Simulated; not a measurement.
# Ni8As8, BLYP: a self-consistent calculation at fixed positions

Program: an electronic-structure code (development build), plane waves with its own PAW datasets. The cell is a known structure type with other elements put in, at an estimated volume. It was generated, and needn't be a real material.

## Input

Lengths are in Å, energies in eV and positions fractional. Keys for the starting density, mixing and convergence are left out.

```yaml
crystal:
  lattice:
    - [6.220671, 0.0, 0.0]
    - [0.0, 5.017349, 0.0]
    - [0.0, 0.0, 7.089257]
  atoms:
    - { symbol: Ni, position: [0.1945, 0.0117, 0.3968] }
    - { symbol: Ni, position: [0.3055, 0.9883, 0.8968] }
    - { symbol: Ni, position: [0.6945, 0.4883, 0.6032] }
    - { symbol: Ni, position: [0.8055, 0.5117, 0.1032] }
    - { symbol: Ni, position: [0.8055, 0.9883, 0.6032] }
    - { symbol: Ni, position: [0.6945, 0.0117, 0.1032] }
    - { symbol: Ni, position: [0.3055, 0.5117, 0.3968] }
    - { symbol: Ni, position: [0.1945, 0.4883, 0.8968] }
    - { symbol: As, position: [0.0589, 0.1744, 0.1127] }
    - { symbol: As, position: [0.4411, 0.8256, 0.6127] }
    - { symbol: As, position: [0.5589, 0.3256, 0.8873] }
    - { symbol: As, position: [0.9411, 0.6744, 0.3873] }
    - { symbol: As, position: [0.9411, 0.8256, 0.8873] }
    - { symbol: As, position: [0.5589, 0.1744, 0.3873] }
    - { symbol: As, position: [0.4411, 0.6744, 0.1127] }
    - { symbol: As, position: [0.0589, 0.3256, 0.6127] }
kpoints:
  mp_grid: { grid: [3, 4, 3], shift: [0.0, 0.0, 0.5] }
magnetization:
  spin_polarized: false
scf:
  occupations: { method: fermi_dirac, width: 0.0667 }
  lower_state_search: "off"
hamiltonian:
  pseudopotentials: { kind: paw }
  xc: blyp
basis:
  ecutwfc: 420
```

## Result

- Free energy: -85721.1914 eV per cell, -5357.5745 eV per atom (its zero depends on the PAW datasets)
- Energy extrapolated to zero smearing: -85721.1465 eV per cell
- Valence electrons: 264
- k-points at the start of the run: 12
- Spin: not polarised

Electrons near each atom are the smooth valence density's integral over a sphere (radii in Å: Ni 1.38, As 1.40). The spheres may overlap, only waves up to 11 Å⁻¹ are summed, and the values aren't ionic charges.

| Atom | Electrons |
|---|---|
| Ni 1 | 18.15 |
| Ni 2 | 18.15 |
| Ni 3 | 18.15 |
| Ni 4 | 18.15 |
| Ni 5 | 18.15 |
| Ni 6 | 18.15 |
| Ni 7 | 18.15 |
| Ni 8 | 18.15 |
| As 9 | 14.46 |
| As 10 | 14.46 |
| As 11 | 14.46 |
| As 12 | 14.46 |
| As 13 | 14.46 |
| As 14 | 14.46 |
| As 15 | 14.46 |
| As 16 | 14.46 |

Long-wave Fourier components of the smooth valence density, as the integral over the cell of the density times exp(-iG·r), in electrons:

| h k l | d, Å | Re | Im |
|---|---|---|---|
| 0 0 2 | 3.545 | 45.3 | 0.00 |
| 1 1 1 | 3.421 | -3.32 | 0.00 |
| 1 1 -1 | 3.421 | -3.32 | 0.00 |
| 1 -1 1 | 3.421 | -3.32 | 0.00 |
| 1 -1 -1 | 3.421 | -3.32 | 0.00 |
| 2 0 0 | 3.110 | -24.3 | 0.00 |
| 1 0 2 | 3.080 | 70.7 | 0.00 |
| 1 0 -2 | 3.080 | -70.7 | 0.00 |
| 2 1 0 | 2.644 | -49.0 | 0.00 |
| 2 -1 0 | 2.644 | 49.0 | 0.00 |
| 1 1 2 | 2.625 | -57.5 | 0.00 |
| 1 1 -2 | 2.625 | 57.5 | 0.00 |
| 1 -1 2 | 2.625 | 57.5 | 0.00 |
| 1 -1 -2 | 2.625 | -57.5 | 0.00 |

This state isn't known to be the ground state. Spin polarisation was switched off, and a magnetic state may lie much lower.
